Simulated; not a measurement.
# LuP, PBE with spin-orbit coupling: a self-consistent calculation at fixed positions

Program: an electronic-structure code (development build), plane waves with its own PAW datasets. The cell is a known structure type with other elements put in, then strained and with its atoms displaced. It was generated, and needn't be a real material.

## Input

Lengths are in Å, energies in eV and positions fractional. Keys for the starting density, mixing and convergence are left out.

```yaml
crystal:
  lattice:
    - [0.060011, 2.669737, 2.781535]
    - [2.733799, 0.027994, 2.813551]
    - [2.687614, 2.655569, 0.074179]
  atoms:
    - { symbol: Lu, position: [0.029033, 0.022052, 0.944131] }
    - { symbol: P, position: [0.544427, 0.475528, 0.455306] }
kpoints:
  mp_grid: { grid: [6, 6, 6], shift: [0.5, 0.0, 0.0] }
magnetization:
  noncollinear: true
  spin_orbit: true
scf:
  occupations: { method: fermi_dirac, width: 0.0341 }
hamiltonian:
  pseudopotentials: { kind: paw_fr }
  xc: pbe
basis:
  ecutwfc: 420
```

## Result

- Free energy: -15508.2259 eV per cell, -7754.1130 eV per atom (its zero depends on the PAW datasets)
- Energy extrapolated to zero smearing: -15508.2252 eV per cell
- Valence electrons: 30
- k-points at the start of the run: 108
- Spin: spinor wavefunctions, with every site's spin moment under 0.01 μB

Electrons near each atom are the smooth valence density's integral over a sphere (radii in Å: Lu 1.40, P 1.39). The spheres may overlap, only waves up to 11 Å⁻¹ are summed, and the values aren't ionic charges.

| Atom | Electrons |
|---|---|
| Lu 1 | 23.06 |
| P 2 | 4.83 |

Long-wave Fourier components of the smooth valence density, as its integral over the cell times exp(-iG·r), in electrons:

| h k l | d, Å | Re | Im |
|---|---|---|---|
| 1 1 1 | 3.174 | 15.7 | 0.20 |
| 0 1 0 | 3.130 | 15.4 | -2.77 |
| 1 0 0 | 3.083 | 15.3 | -2.61 |
| 0 0 1 | 3.062 | 14.5 | 5.45 |
| 1 1 0 | 2.759 | 17.0 | -5.33 |
| 0 1 1 | 2.679 | 16.9 | 3.98 |
| 1 0 1 | 2.648 | 17.0 | 2.65 |
| 1 2 1 | 1.960 | 12.4 | -1.24 |
| 2 1 1 | 1.925 | 12.1 | -1.86 |
| 0 1 -1 | 1.896 | 10.6 | -5.58 |
| 1 1 2 | 1.888 | 11.0 | 4.44 |
| 1 0 -1 | 1.886 | 10.3 | -6.07 |
| 1 -1 0 | 1.879 | 11.8 | -0.58 |
| 2 2 1 | 1.679 | 9.88 | -2.93 |

This state isn't known to be the ground state.
